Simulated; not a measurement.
# B2P2O4, r2SCAN: a self-consistent calculation at fixed positions

Program: an electronic-structure code (development build), plane waves with its own PAW datasets. The cell is a known structure type with other elements put in, at an estimated volume. It was generated, and needn't be a real material.

## Input

Lengths are in Å, energies in eV and positions fractional. Keys for the starting density, mixing and convergence are left out.

```yaml
crystal:
  lattice:
    - [1.482764, 2.568222, 0.0]
    - [-1.482764, 2.568222, 0.0]
    - [0.0, 0.0, 11.30501]
  atoms:
    - { symbol: B, position: [0.3333, 0.3334, 0.25] }
    - { symbol: B, position: [0.6666, 0.6667, 0.75] }
    - { symbol: P, position: [0.0, 0.0, 0.0] }
    - { symbol: P, position: [0.0, 0.0, 0.5] }
    - { symbol: O, position: [0.3333, 0.3334, 0.0808] }
    - { symbol: O, position: [0.6666, 0.6667, 0.5808] }
    - { symbol: O, position: [0.3333, 0.3334, 0.4192] }
    - { symbol: O, position: [0.6667, 0.6667, 0.9192] }
kpoints:
  mp_grid: { grid: [7, 7, 2], shift: [0.0, 0.0, 0.0] }
magnetization:
  spin_polarized: false
scf:
  occupations: { method: cold, width: 0.1035 }
  lower_state_search: "off"
hamiltonian:
  pseudopotentials: { kind: paw }
  xc: r2scan
basis:
  ecutwfc: 500
```

## Result

- Free energy: -4090.4713 eV per cell, -511.3089 eV per atom (its zero depends on the PAW datasets)
- Energy extrapolated to zero smearing: -4090.4704 eV per cell
- Valence electrons: 40
- k-points at the start of the run: 50
- Spin: not polarised

Electrons near each atom are the smooth valence density's integral over a sphere (radii in Å: B 1.15, P 1.39, O 0.95). The spheres may overlap, only waves up to 11 Å⁻¹ are summed, and the values aren't ionic charges.

| Atom | Electrons |
|---|---|
| B 1 | 2.08 |
| B 2 | 2.08 |
| P 3 | 5.46 |
| P 4 | 5.46 |
| O 5 | 5.76 |
| O 6 | 5.76 |
| O 7 | 5.76 |
| O 8 | 5.76 |

Long-wave Fourier components of the smooth valence density, as its integral over the cell times exp(-iG·r), in electrons:

| h k l | d, Å | Re | Im |
|---|---|---|---|
| 0 0 2 | 5.652 | 13.9 | 0.00 |
| 0 0 4 | 2.826 | -2.46 | 0.00 |
| 0 1 0 | 2.568 | -6.53 | 0.00 |
| 1 0 0 | 2.568 | -6.52 | 0.00 |
| 1 1 0 | 2.568 | -6.52 | 0.00 |
| 0 1 1 | 2.504 | -7.74 | 0.00 |
| 0 1 -1 | 2.504 | 7.74 | 0.00 |
| 1 0 1 | 2.504 | -7.74 | 0.00 |
| 1 0 -1 | 2.504 | 7.75 | 0.00 |
| 1 1 1 | 2.504 | 7.74 | 0.00 |
| 1 1 -1 | 2.504 | -7.75 | 0.00 |
| 0 1 2 | 2.338 | -1.68 | 0.00 |
| 0 1 -2 | 2.338 | -1.67 | 0.00 |
| 1 0 2 | 2.338 | -1.67 | 0.00 |

This state isn't known to be the ground state.
